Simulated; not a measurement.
# FeSn2Pd, a composed functional: a self-consistent calculation at fixed positions

Program: an electronic-structure code (development build), plane waves with its own PAW datasets. The cell is a known structure type with other elements put in, then strained and with its atoms displaced. It was generated, and needn't be a real material.

## Input

Lengths are in Å, energies in eV and positions fractional. Keys for the starting density, mixing and convergence are left out.

```yaml
crystal:
  lattice:
    - [-0.00718, 3.247491, 3.254668]
    - [3.274156, -0.000106, 3.247594]
    - [3.270621, 3.236881, 0.00343]
  atoms:
    - { symbol: Fe, position: [0.029466, 0.980428, 0.989898], spin: 4.0 }
    - { symbol: Sn, position: [0.255551, 0.253912, 0.247189] }
    - { symbol: Sn, position: [0.775922, 0.756463, 0.719692] }
    - { symbol: Pd, position: [0.528167, 0.498147, 0.468221], spin: 1.0 }
kpoints:
  mp_grid: { grid: [5, 5, 5], shift: [0, 0, 0] }
magnetization:
  spin_polarized: true
scf:
  occupations: { method: fermi_dirac }
hamiltonian:
  pseudopotentials: { kind: paw }
  xc:
    exchange: pbe
    correlation: pbe
    exx: { coeff: 0.23, omega: 0.289 }
basis:
  ecutwfc: 420
```

## Result

- Free energy: -23510.3170 eV per cell, -5877.5793 eV per atom (its zero depends on the PAW datasets)
- Energy extrapolated to zero smearing: -23510.2969 eV per cell
- Valence electrons: 62
- k-points at the start of the run: 63
- Spin: collinear
- Total spin moment of the cell: about 2.6 μB

Electrons near each atom are the smooth valence density's integral over a sphere (radii in Å: Fe 1.40, Sn 1.40, Pd 1.40). The spheres may overlap, only waves up to 11 Å⁻¹ are summed, and the values aren't ionic charges. The spin moments are the program's own, from other spheres that don't overlap.

| Atom | Electrons | Spin moment, μB |
|---|---|---|
| Fe 1 | 15.45 | 2.70 |
| Sn 2 | 12.37 | -0.02 |
| Sn 3 | 12.37 | -0.03 |
| Pd 4 | 17.48 | 0.05 |

Long-wave Fourier components of the smooth valence density, as its integral over the cell times exp(-iG·r), in electrons:

| h k l | d, Å | Re | Im |
|---|---|---|---|
| 1 0 0 | 3.769 | 0.42 | -0.09 |
| 0 1 0 | 3.758 | -0.74 | 1.42 |
| 1 1 1 | 3.758 | -0.51 | -0.46 |
| 0 0 1 | 3.753 | -2.20 | -2.06 |
| 0 1 1 | 3.276 | 6.59 | 3.62 |
| 1 1 0 | 3.249 | 6.97 | -0.50 |
| 1 0 1 | 3.242 | 6.87 | -1.27 |
| 1 0 -1 | 2.308 | 29.7 | -8.16 |
| 1 -1 0 | 2.308 | 30.4 | -5.44 |
| 1 2 1 | 2.306 | 30.9 | 0.87 |
| 1 1 2 | 2.301 | 30.6 | 3.65 |
| 2 1 1 | 2.299 | 30.6 | -4.59 |
| 0 1 -1 | 2.291 | 30.4 | -2.77 |
| 1 -1 -1 | 1.975 | -0.39 | -0.03 |

This state isn't known to be the ground state.
